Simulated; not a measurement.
# Fe4C4O12, PBE +U: a self-consistent calculation at fixed positions

Program: an electronic-structure code (development build), plane waves with its own PAW datasets. The cell matches entry 2104746 of the Crystallography Open Database, at 1.016 times its volume per atom.

## Input

Lengths are in Å, energies in eV and positions fractional. Keys for the starting density, mixing and convergence are left out.

```yaml
crystal:
  lattice:
    - [0.0, 2.72000437, 10.30929707]
    - [-2.35559134, -1.36000218, 10.30929707]
    - [2.35559134, -1.36000218, 10.30929707]
  atoms:
    - { symbol: Fe, position: [0.0, 0.0, 0.0], spin: 4.0 }
    - { symbol: Fe, position: [0.5, 0.5, 0.5], spin: 4.0 }
    - { symbol: Fe, position: [0.25, 0.25, 0.25], spin: -4.0 }
    - { symbol: Fe, position: [0.75, 0.75, 0.75], spin: -4.0 }
    - { symbol: C, position: [0.125, 0.125, 0.125] }
    - { symbol: C, position: [0.625, 0.625, 0.625] }
    - { symbol: C, position: [0.375, 0.375, 0.375] }
    - { symbol: C, position: [0.875, 0.875, 0.875] }
    - { symbol: O, position: [0.125, 0.85073, 0.39927] }
    - { symbol: O, position: [0.625, 0.35073, 0.89927] }
    - { symbol: O, position: [0.39927, 0.125, 0.85073] }
    - { symbol: O, position: [0.89927, 0.625, 0.35073] }
    - { symbol: O, position: [0.35073, 0.89927, 0.625] }
    - { symbol: O, position: [0.85073, 0.39927, 0.125] }
    - { symbol: O, position: [0.375, 0.64927, 0.10073] }
    - { symbol: O, position: [0.875, 0.14927, 0.60073] }
    - { symbol: O, position: [0.10073, 0.375, 0.64927] }
    - { symbol: O, position: [0.60073, 0.875, 0.14927] }
    - { symbol: O, position: [0.14927, 0.60073, 0.875] }
    - { symbol: O, position: [0.64927, 0.10073, 0.375] }
kpoints:
  mp_grid: { grid: [5, 5, 5], shift: [0.5, 0.5, 0.5] }
magnetization:
  spin_polarized: true
scf:
  occupations: { method: fermi_dirac }
hamiltonian:
  pseudopotentials: { kind: paw }
  xc: pbe
  hubbard:
    projectors: all-electron-ortho-atomic
    sites:
      - { species: Fe, l: d, u_eff: 2.35 }
      - { species: O, l: p, u_eff: 2.74 }
basis:
  ecutwfc: 420
```

## Result

- Free energy: -25713.5420 eV per cell, -1285.6771 eV per atom (its zero depends on the PAW datasets)
- Energy extrapolated to zero smearing: -25713.5420 eV per cell
- Valence electrons: 152
- k-points at the start of the run: 63 (the crystal's symmetry wasn't imposed)
- Spin: collinear
- Total spin moment of the cell: about 0.0 μB

Electrons near each atom are the smooth valence density's integral over a sphere (radii in Å: Fe 1.40, C 1.06, O 0.95). The spheres may overlap, only waves up to 11 Å⁻¹ are summed, and the values aren't ionic charges. The spin moments are the program's own, from other spheres that don't overlap.

| Atom | Electrons | Spin moment, μB |
|---|---|---|
| Fe 1 | 15.20 | 3.48 |
| Fe 2 | 15.20 | 3.48 |
| Fe 3 | 15.20 | -3.48 |
| Fe 4 | 15.20 | -3.48 |
| C 5 | 5.85 | 0.00 |
| C 6 | 5.85 | 0.00 |
| C 7 | 5.85 | 0.00 |
| C 8 | 5.85 | 0.00 |
| O 9 | 5.99 | 0.00 |
| O 10 | 6.00 | 0.00 |
| O 11 | 6.00 | 0.00 |
| O 12 | 6.00 | 0.00 |
| O 13 | 6.00 | 0.00 |
| O 14 | 6.00 | 0.00 |
| O 15 | 5.99 | 0.00 |
| O 16 | 6.00 | 0.00 |
| O 17 | 6.00 | 0.00 |
| O 18 | 6.00 | 0.00 |
| O 19 | 6.00 | 0.00 |
| O 20 | 6.00 | 0.00 |

Long-wave Fourier components of the smooth valence density, as its integral over the cell times exp(-iG·r), in electrons:

| h k l | d, Å | Re | Im |
|---|---|---|---|
| 1 0 0 | 4.045 | 0.00 | -0.03 |
| 0 1 1 | 3.945 | 0.06 | 0.00 |
| 1 1 0 | 3.945 | -0.03 | 0.00 |
| 1 0 1 | 3.945 | -0.03 | 0.00 |
| 2 1 1 | 3.608 | 26.1 | 0.00 |
| 1 2 1 | 3.608 | 26.2 | 0.00 |
| 1 1 2 | 3.608 | 26.0 | 0.00 |
| 1 2 2 | 3.406 | 0.00 | 0.03 |
| 2 2 1 | 3.406 | 0.00 | 0.05 |
| 2 1 2 | 3.406 | 0.00 | -0.08 |
| 3 2 2 | 2.998 | 0.00 | 0.10 |
| 2 3 2 | 2.998 | 0.00 | -0.12 |
| 2 3 3 | 2.806 | 62.7 | 0.00 |
| 3 3 2 | 2.806 | 62.7 | 0.00 |

This state isn't known to be the ground state.
